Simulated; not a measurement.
# Ni2La3N3B2, r2SCAN: a self-consistent calculation at fixed positions

Program: an electronic-structure code (development build), plane waves with its own PAW datasets. The cell is a slab in vacuum. It was generated, and needn't be a real material.

## Input

Lengths are in Å, energies in eV and positions fractional. Keys for the starting density, mixing and convergence are left out.

```yaml
crystal:
  lattice:
    - [3.72943, 0.0, 0.0]
    - [-0.022022, -3.710861, 0.0]
    - [0.0, 0.0, 22.787029]
  atoms:
    - { symbol: Ni, position: [0.904589, 0.401872, 0.17293] }
    - { symbol: Ni, position: [0.449717, 0.938005, 0.166317] }
    - { symbol: La, position: [0.937749, 0.922555, 0.278282] }
    - { symbol: La, position: [0.474885, 0.381953, 0.056495] }
    - { symbol: "N", position: [0.431994, 0.430102, 0.27878] }
    - { symbol: "N", position: [0.9151, 0.93839, 0.067013] }
    - { symbol: "N", position: [0.941249, 0.9447, 0.395465] }
    - { symbol: La, position: [0.439237, 0.426134, 0.38977] }
    - { symbol: B, position: [0.436474, 0.463768, 0.193474] }
    - { symbol: B, position: [0.951109, 0.962527, 0.150912] }
kpoints:
  mp_grid: { grid: [5, 5, 1], shift: [0.0, 0.0, 0.0] }
magnetization:
  spin_polarized: false
scf:
  occupations: { method: gaussian, width: 0.1878 }
  lower_state_search: "off"
hamiltonian:
  pseudopotentials: { kind: paw }
  xc: r2scan
basis:
  ecutwfc: 500
```

## Result

- Free energy: -31958.1245 eV per cell, -3195.8125 eV per atom (its zero depends on the PAW datasets)
- Energy extrapolated to zero smearing: -31958.1020 eV per cell
- Valence electrons: 90
- k-points at the start of the run: 13
- Spin: not polarised

Electrons near each atom are the smooth valence density's integral over a sphere (radii in Å: Ni 1.38, La 1.40, N 1.02, B 1.15). The spheres may overlap, only waves up to 11 Å⁻¹ are summed, and the values aren't ionic charges.

| Atom | Electrons |
|---|---|
| Ni 1 | 18.77 |
| Ni 2 | 18.70 |
| La 3 | 8.30 |
| La 4 | 8.25 |
| N 5 | 4.78 |
| N 6 | 4.74 |
| N 7 | 4.70 |
| La 8 | 8.23 |
| B 9 | 3.24 |
| B 10 | 3.50 |

Long-wave Fourier components of the smooth valence density, as its integral over the cell times exp(-iG·r), in electrons:

| h k l | d, Å | Re | Im |
|---|---|---|---|
| 0 0 1 | 22.787 | 19.7 | -67.8 |
| 0 0 2 | 11.393 | -21.9 | -24.6 |
| 0 0 3 | 7.596 | -19.8 | -10.7 |
| 0 0 4 | 5.697 | -17.4 | 18.0 |
| 0 0 5 | 4.557 | 18.9 | 13.6 |
| 0 0 6 | 3.798 | 15.2 | -10.4 |
| 1 0 0 | 3.729 | -3.36 | 4.81 |
| 0 1 0 | 3.711 | 1.77 | -5.23 |
| 1 0 1 | 3.680 | 1.59 | 4.52 |
| 1 0 -1 | 3.680 | -6.03 | 1.59 |
| 0 1 1 | 3.663 | -1.51 | -4.02 |
| 0 1 -1 | 3.663 | 5.09 | -0.93 |
| 1 0 2 | 3.544 | 2.50 | 0.16 |
| 1 0 -2 | 3.544 | -6.05 | -3.41 |

This state isn't known to be the ground state.
